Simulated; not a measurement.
# Si2LuPt2, a composed functional: a self-consistent calculation at fixed positions

Program: an electronic-structure code (development build), plane waves with its own PAW datasets. The cell is strained, with displaced atoms. It was generated, and needn't be a real material.

## Input

Lengths are in Å, energies in eV and positions fractional. Keys for the starting density, mixing and convergence are left out.

```yaml
crystal:
  lattice:
    - [-0.002257, 4.100798, 0.0001]
    - [4.09376, -0.002257, 0.003095]
    - [2.041996, 2.049149, -4.966133]
  atoms:
    - { symbol: Si, position: [0.37639, 0.362664, 0.256685] }
    - { symbol: Si, position: [0.624093, 0.62795, 0.746151] }
    - { symbol: Lu, position: [0.013229, 0.003242, 0.996245] }
    - { symbol: Pt, position: [0.755482, 0.248743, 0.493207] }
    - { symbol: Pt, position: [0.267988, 0.757577, 0.496025] }
kpoints:
  mp_grid: { grid: [3, 3, 2], shift: [0, 0, 0] }
magnetization:
  spin_polarized: false
scf:
  occupations: { method: cold, width: 0.0121 }
hamiltonian:
  pseudopotentials: { kind: paw }
  xc: { exchange: pbe, correlation: pbe, exx: { coeff: 0.304 } }
basis:
  ecutwfc: 420
```

## Result

The hybrid ran on the mesh above. Its free energy and density were then corrected to a 5×5×4 mesh, by adding the change that a PBE run showed between the two meshes.

- Free energy: -41052.3182 eV per cell, -8210.4636 eV per atom (its zero depends on the PAW datasets)
- Valence electrons: 69
- k-points at the start of the run: 10
- Spin: not polarised

Electrons near each atom are the smooth valence density's integral over a sphere (radii in Å: Si 1.40, Lu 1.40, Pt 1.40). The spheres may overlap, only waves up to 11 Å⁻¹ are summed, and the values aren't ionic charges.

| Atom | Electrons |
|---|---|
| Si 1 | 4.04 |
| Si 2 | 3.93 |
| Lu 3 | 22.74 |
| Pt 4 | 17.46 |
| Pt 5 | 17.46 |

Long-wave Fourier components of the smooth valence density, as its integral over the cell times exp(-iG·r), in electrons:

| h k l | d, Å | Re | Im |
|---|---|---|---|
| 0 0 1 | 4.968 | -8.57 | -0.51 |
| 1 0 0 | 3.791 | 15.6 | -1.52 |
| 1 0 1 | 3.791 | 18.1 | -1.18 |
| 0 1 0 | 3.787 | 17.6 | -0.48 |
| 0 1 1 | 3.783 | 15.7 | -0.01 |
| 1 -1 0 | 2.899 | -2.47 | 0.03 |
| 1 1 1 | 2.896 | -2.43 | -0.02 |
| 0 1 -1 | 2.577 | 16.1 | -0.63 |
| 1 0 -1 | 2.577 | 16.8 | -1.70 |
| 1 0 2 | 2.576 | 15.4 | -0.57 |
| 0 1 2 | 2.573 | 17.2 | 0.47 |
| 1 -1 1 | 2.505 | 33.0 | -0.95 |
| 1 1 0 | 2.503 | 32.8 | -3.25 |
| 1 -1 -1 | 2.503 | 33.0 | -2.88 |

This state isn't known to be the ground state.
